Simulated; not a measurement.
# F2MnSn, PBE: a self-consistent calculation at fixed positions

Program: an electronic-structure code (development build), plane waves with its own PAW datasets. The cell is a known structure type with other elements put in, then strained and with its atoms displaced. It was generated, and needn't be a real material.

## Input

Lengths are in Å, energies in eV and positions fractional. Keys for the starting density, mixing and convergence are left out.

```yaml
crystal:
  lattice:
    - [-0.08702, 3.114674, 3.046083]
    - [3.129777, 0.04724, 2.911823]
    - [3.083699, 2.934336, 0.093317]
  atoms:
    - { symbol: F, position: [0.278195, 0.261976, 0.237912] }
    - { symbol: F, position: [0.790083, 0.771043, 0.755149] }
    - { symbol: Mn, position: [0.0291, 0.985574, 0.961224] }
    - { symbol: Sn, position: [0.541142, 0.426022, 0.478258] }
kpoints:
  mp_grid: { grid: [5, 5, 5], shift: [0.0, 0.0, 0.5] }
magnetization:
  spin_polarized: false
scf:
  occupations: { method: fermi_dirac }
  lower_state_search: "off"
hamiltonian:
  pseudopotentials: { kind: paw }
  xc: pbe
basis:
  ecutwfc: 420
```

## Result

- Free energy: -11535.3107 eV per cell, -2883.8277 eV per atom (its zero depends on the PAW datasets)
- Energy extrapolated to zero smearing: -11535.1674 eV per cell
- Valence electrons: 43
- k-points at the start of the run: 63
- Spin: not polarised

Electrons near each atom are the smooth valence density's integral over a sphere (radii in Å: F 0.96, Mn 1.40, Sn 1.40). The spheres may overlap, only waves up to 11 Å⁻¹ are summed, and the values aren't ionic charges.

| Atom | Electrons |
|---|---|
| F 1 | 6.65 |
| F 2 | 6.66 |
| Mn 3 | 14.02 |
| Sn 4 | 12.14 |

Long-wave Fourier components of the smooth valence density, as its integral over the cell times exp(-iG·r), in electrons:

| h k l | d, Å | Re | Im |
|---|---|---|---|
| 1 0 0 | 3.648 | 2.66 | 0.20 |
| 1 1 1 | 3.517 | 1.25 | -0.95 |
| 0 1 0 | 3.429 | 3.40 | -3.08 |
| 0 0 1 | 3.364 | 2.57 | 1.50 |
| 0 1 1 | 3.148 | 6.10 | 9.13 |
| 1 0 1 | 2.992 | 7.82 | 1.72 |
| 1 1 0 | 2.926 | 7.77 | 3.97 |
| 1 -1 0 | 2.216 | 21.3 | -7.18 |
| 2 1 1 | 2.176 | 21.4 | -3.92 |
| 1 0 -1 | 2.155 | 21.0 | -7.60 |
| 1 2 1 | 2.131 | 19.5 | 2.76 |
| 1 1 2 | 2.124 | 20.6 | 3.48 |
| 0 1 -1 | 2.017 | 20.6 | -0.49 |
| 1 -1 -1 | 1.920 | 3.41 | 0.08 |

This state isn't known to be the ground state.
